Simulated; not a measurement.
# Ni2O4Tl2, r2SCAN: a self-consistent calculation at fixed positions

Program: an electronic-structure code (development build), plane waves with its own PAW datasets. The cell is a known structure type with other elements put in, then strained and with its atoms displaced. It was generated, and needn't be a real material.

## Input

Lengths are in Å, energies in eV and positions fractional. Keys for the starting density, mixing and convergence are left out.

```yaml
crystal:
  lattice:
    - [5.453957, -0.136884, -0.052831]
    - [-2.845523, 4.723357, 0.101849]
    - [0.032652, -3.026809, 4.868919]
  atoms:
    - { symbol: Ni, position: [0.37447, 0.761421, 0.119723] }
    - { symbol: Ni, position: [0.628163, 0.246296, 0.867565] }
    - { symbol: O, position: [0.4984, 0.004186, 0.49609] }
    - { symbol: O, position: [0.494802, 0.99843, 5.7e-05] }
    - { symbol: O, position: [0.005006, 0.507645, 0.988711] }
    - { symbol: O, position: [0.507341, 0.493703, 0.007854] }
    - { symbol: Tl, position: [0.113971, 0.254209, 0.353878] }
    - { symbol: Tl, position: [0.863921, 0.745068, 0.618001] }
kpoints:
  mp_grid: { grid: [4, 5, 4], shift: [0.5, 0.0, 0.5] }
magnetization:
  spin_polarized: false
scf:
  occupations: { method: fermi_dirac }
  lower_state_search: "off"
hamiltonian:
  pseudopotentials: { kind: paw }
  xc: r2scan
basis:
  ecutwfc: 500
```

## Result

- Free energy: -36875.1609 eV per cell, -4609.3951 eV per atom (its zero depends on the PAW datasets)
- Energy extrapolated to zero smearing: -36875.0956 eV per cell
- Valence electrons: 86
- k-points at the start of the run: 40
- Spin: not polarised

Electrons near each atom are the smooth valence density's integral over a sphere (radii in Å: Ni 1.38, O 0.95, Tl 1.40). The spheres may overlap, only waves up to 11 Å⁻¹ are summed, and the values aren't ionic charges.

| Atom | Electrons |
|---|---|
| Ni 1 | 20.00 |
| Ni 2 | 19.85 |
| O 3 | 5.63 |
| O 4 | 5.95 |
| O 5 | 5.89 |
| O 6 | 5.69 |
| Tl 7 | 11.11 |
| Tl 8 | 11.10 |

Long-wave Fourier components of the smooth valence density, as its integral over the cell times exp(-iG·r), in electrons:

| h k l | d, Å | Re | Im |
|---|---|---|---|
| 0 0 1 | 4.917 | 19.8 | -0.31 |
| 1 -1 0 | 4.614 | -20.9 | -0.37 |
| 0 1 -1 | 4.395 | -17.4 | 0.62 |
| 1 0 0 | 4.393 | -19.1 | 0.94 |
| 0 1 0 | 3.989 | 0.91 | -0.08 |
| 1 -1 1 | 3.970 | -0.31 | -0.85 |
| 1 0 -1 | 3.903 | 1.29 | -0.83 |
| 1 -1 -1 | 2.972 | -40.2 | 0.96 |
| 1 0 1 | 2.878 | -39.2 | -2.30 |
| 0 1 -2 | 2.846 | -38.6 | 4.91 |
| 1 -2 1 | 2.754 | 37.8 | 5.59 |
| 2 -1 0 | 2.724 | 37.7 | 2.93 |
| 1 1 -1 | 2.638 | 36.9 | -1.57 |
| 0 1 1 | 2.527 | 2.29 | -0.46 |

This state isn't known to be the ground state.
